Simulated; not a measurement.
# Rh4Si4SeSc, a composed functional: a self-consistent calculation at fixed positions

Program: an electronic-structure code (development build), plane waves with its own PAW datasets. The cell is a stack of two films. It was generated, and needn't be a real material.

## Input

Lengths are in Å, energies in eV and positions fractional. Keys for the starting density, mixing and convergence are left out.

```yaml
crystal:
  lattice:
    - [4.224619, 0.002439, -0.003853]
    - [0.003151, 5.458573, -0.000625]
    - [-0.006369, -0.000799, 6.967666]
  atoms:
    - { symbol: Rh, position: [0.395239, 0.17343, 0.458484], spin: 1.0 }
    - { symbol: Rh, position: [0.86671, 0.502899, 0.523392], spin: 1.0 }
    - { symbol: Rh, position: [0.675446, 0.819613, 0.201122], spin: 1.0 }
    - { symbol: Rh, position: [0.174351, 0.508634, 0.139337], spin: 1.0 }
    - { symbol: Si, position: [0.387243, 0.668501, 0.473036] }
    - { symbol: Si, position: [0.899753, 0.003133, 0.515899] }
    - { symbol: Si, position: [0.677021, 0.340561, 0.214489] }
    - { symbol: Si, position: [0.169565, 0.993275, 0.129353] }
    - { symbol: Se, position: [0.272893, 0.334368, 0.819801] }
    - { symbol: Sc, position: [0.251668, 0.816927, 0.81799] }
kpoints:
  mp_grid: { grid: [4, 4, 3], shift: [0.0, 0.0, 0.5] }
magnetization:
  spin_polarized: true
scf:
  occupations: { method: fermi_dirac }
hamiltonian:
  pseudopotentials: { kind: paw }
  xc: { exchange: r2scan, correlation: pbe }
total_charge: -1
basis:
  ecutwfc: 500
```

## Result

- Free energy: -35823.0768 eV per cell, -3582.3077 eV per atom (its zero depends on the PAW datasets)
- Energy extrapolated to zero smearing: -35822.9902 eV per cell
- Valence electrons: 112
- k-points at the start of the run: 26
- Spin: collinear, with every site's spin moment under 0.01 μB

Electrons near each atom are the smooth valence density's integral over a sphere (radii in Å: Rh 1.40, Si 1.40, Se 1.40, Sc 1.40). The spheres may overlap, only waves up to 11 Å⁻¹ are summed, and the values aren't ionic charges.

| Atom | Electrons |
|---|---|
| Rh 1 | 16.80 |
| Rh 2 | 16.63 |
| Rh 3 | 16.69 |
| Rh 4 | 16.70 |
| Si 5 | 3.99 |
| Si 6 | 3.72 |
| Si 7 | 3.93 |
| Si 8 | 3.75 |
| Se 9 | 15.24 |
| Sc 10 | 9.77 |

Long-wave Fourier components of the smooth valence density, as its integral over the cell times exp(-iG·r), in electrons:

| h k l | d, Å | Re | Im |
|---|---|---|---|
| 0 0 1 | 6.968 | -8.81 | -11.9 |
| 0 1 0 | 5.459 | -17.1 | -2.36 |
| 0 1 -1 | 4.297 | -12.1 | 13.2 |
| 0 1 1 | 4.296 | 10.3 | 9.88 |
| 1 0 0 | 4.225 | -3.27 | -19.1 |
| 1 0 -1 | 3.615 | -13.6 | -17.7 |
| 1 0 1 | 3.610 | 19.1 | -10.6 |
| 0 0 2 | 3.484 | -0.71 | -3.77 |
| 1 1 0 | 3.343 | -33.1 | 9.94 |
| 1 -1 0 | 3.339 | 0.85 | 0.28 |
| 1 1 -1 | 3.016 | 3.36 | -0.81 |
| 1 -1 -1 | 3.013 | -5.72 | 24.5 |
| 1 1 1 | 3.012 | 13.1 | 21.8 |
| 1 -1 1 | 3.010 | 15.9 | 25.5 |

This state isn't known to be the ground state.
